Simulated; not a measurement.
# SrSc2, r2SCAN: a self-consistent calculation at fixed positions

Program: an electronic-structure code (development build), plane waves with its own PAW datasets. The system is an isolated atom, molecule or cluster in a periodic box.

## Input

Lengths are in Å, energies in eV and positions fractional. Keys for the starting density, mixing and convergence are left out.

```yaml
crystal:
  lattice:
    - [13.841655, 0.0, 0.0]
    - [0.0, 13.841655, 0.0]
    - [0.0, 0.0, 13.841655]
  atoms:
    - { symbol: Sr, position: [0.5, 0.5, 0.5] }
    - { symbol: Sc, position: [0.5, 0.5, 0.715715247] }
    - { symbol: Sc, position: [0.715715247, 0.5, 0.5] }
kpoints:
  mp_grid: { grid: [1, 1, 1], shift: [0.0, 0.0, 0.0] }
magnetization:
  spin_polarized: false
scf:
  occupations: { method: gaussian, width: 0.0185 }
  lower_state_search: "off"
hamiltonian:
  pseudopotentials: { kind: paw }
  xc: r2scan
total_charge: 1
basis:
  ecutwfc: 500
```

## Result

- Free energy: -7823.7370 eV per cell, -2607.9123 eV per atom (its zero depends on the PAW datasets)
- Energy extrapolated to zero smearing: -7823.7318 eV per cell
- Valence electrons: 31
- k-points at the start of the run: 1
- Spin: not polarised

Electrons near each atom are the smooth valence density's integral over a sphere (radii in Å: Sr 1.40, Sc 1.40). The spheres may overlap, only waves up to 11 Å⁻¹ are summed, and the values aren't ionic charges.

| Atom | Electrons |
|---|---|
| Sr 1 | 8.07 |
| Sc 2 | 9.26 |
| Sc 3 | 9.26 |

Long-wave Fourier components of the smooth valence density, as its integral over the cell times exp(-iG·r), in electrons:

| h k l | d, Å | Re | Im |
|---|---|---|---|
| 0 0 1 | 13.842 | -21.9 | 10.3 |
| 0 1 0 | 13.842 | -29.9 | 0.00 |
| 1 0 0 | 13.842 | -21.9 | 10.3 |
| 0 1 1 | 9.787 | 21.1 | -9.96 |
| 0 1 -1 | 9.787 | 21.1 | 9.96 |
| 1 0 1 | 9.787 | 13.3 | -19.8 |
| 1 0 -1 | 9.787 | 13.3 | 0.00 |
| 1 1 0 | 9.787 | 21.1 | -9.96 |
| 1 -1 0 | 9.787 | 21.1 | -9.96 |
| 1 1 1 | 7.992 | -12.8 | 19.2 |
| 1 1 -1 | 7.992 | -12.8 | 0.00 |
| 1 -1 1 | 7.992 | -12.8 | 19.2 |
| 1 -1 -1 | 7.992 | -12.8 | 0.00 |
| 0 0 2 | 6.921 | 9.06 | -4.56 |

This state isn't known to be the ground state.
